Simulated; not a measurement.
# RuF2, a composed functional: a self-consistent calculation at fixed positions

Program: an electronic-structure code (development build), plane waves with its own PAW datasets. The system is an isolated atom, molecule or cluster in a periodic box.

## Input

Lengths are in Å, energies in eV and positions fractional. Keys for the starting density, mixing and convergence are left out.

```yaml
crystal:
  lattice:
    - [12.812755, 0.0, 0.0]
    - [0.0, 12.812755, 0.0]
    - [0.0, 0.0, 12.812755]
  atoms:
    - { symbol: Ru, position: [0.5, 0.5, 0.5], spin: 2 }
    - { symbol: F, position: [0.617279099, 0.5, 0.581360091] }
    - { symbol: F, position: [0.382720901, 0.5, 0.581360091] }
kpoints:
  mp_grid: { grid: [1, 1, 1], shift: [0.0, 0.0, 0.0] }
magnetization:
  spin_polarized: true
scf:
  occupations: { method: fermi_dirac, width: 0.0814 }
hamiltonian:
  pseudopotentials: { kind: paw }
  xc: { exchange: r2scan, correlation: pbesol }
basis:
  ecutwfc: 500
```

## Result

- Free energy: -7515.9091 eV per cell, -2505.3030 eV per atom (its zero depends on the PAW datasets)
- Energy extrapolated to zero smearing: -7515.9091 eV per cell
- Valence electrons: 30
- k-points at the start of the run: 1
- Spin: collinear
- Total spin moment of the cell: about 4.0 μB

Electrons near each atom are the smooth valence density's integral over a sphere (radii in Å: Ru 1.40, F 0.96). The spheres may overlap, only waves up to 11 Å⁻¹ are summed, and the values aren't ionic charges. The spin moments are the program's own, from other spheres that don't overlap.

| Atom | Electrons | Spin moment, μB |
|---|---|---|
| Ru 1 | 15.15 | 2.04 |
| F 2 | 6.76 | 0.23 |
| F 3 | 6.76 | 0.23 |

Long-wave Fourier components of the smooth valence density, as its integral over the cell times exp(-iG·r), in electrons:

| h k l | d, Å | Re | Im |
|---|---|---|---|
| 0 0 1 | 12.813 | -27.5 | 7.08 |
| 0 1 0 | 12.813 | -29.3 | 0.00 |
| 1 0 0 | 12.813 | -25.6 | 0.00 |
| 0 1 1 | 9.060 | 26.8 | -6.96 |
| 0 1 -1 | 9.060 | 26.8 | 6.96 |
| 1 0 1 | 9.060 | 23.6 | -5.15 |
| 1 0 -1 | 9.060 | 23.6 | 5.15 |
| 1 1 0 | 9.060 | 24.9 | 0.00 |
| 1 -1 0 | 9.060 | 24.9 | 0.00 |
| 1 1 1 | 7.397 | -23.1 | 5.06 |
| 1 1 -1 | 7.397 | -23.1 | -5.06 |
| 1 -1 1 | 7.397 | -23.1 | 5.06 |
| 1 -1 -1 | 7.397 | -23.1 | -5.06 |
| 0 0 2 | 6.406 | 20.9 | -11.7 |

This state isn't known to be the ground state.
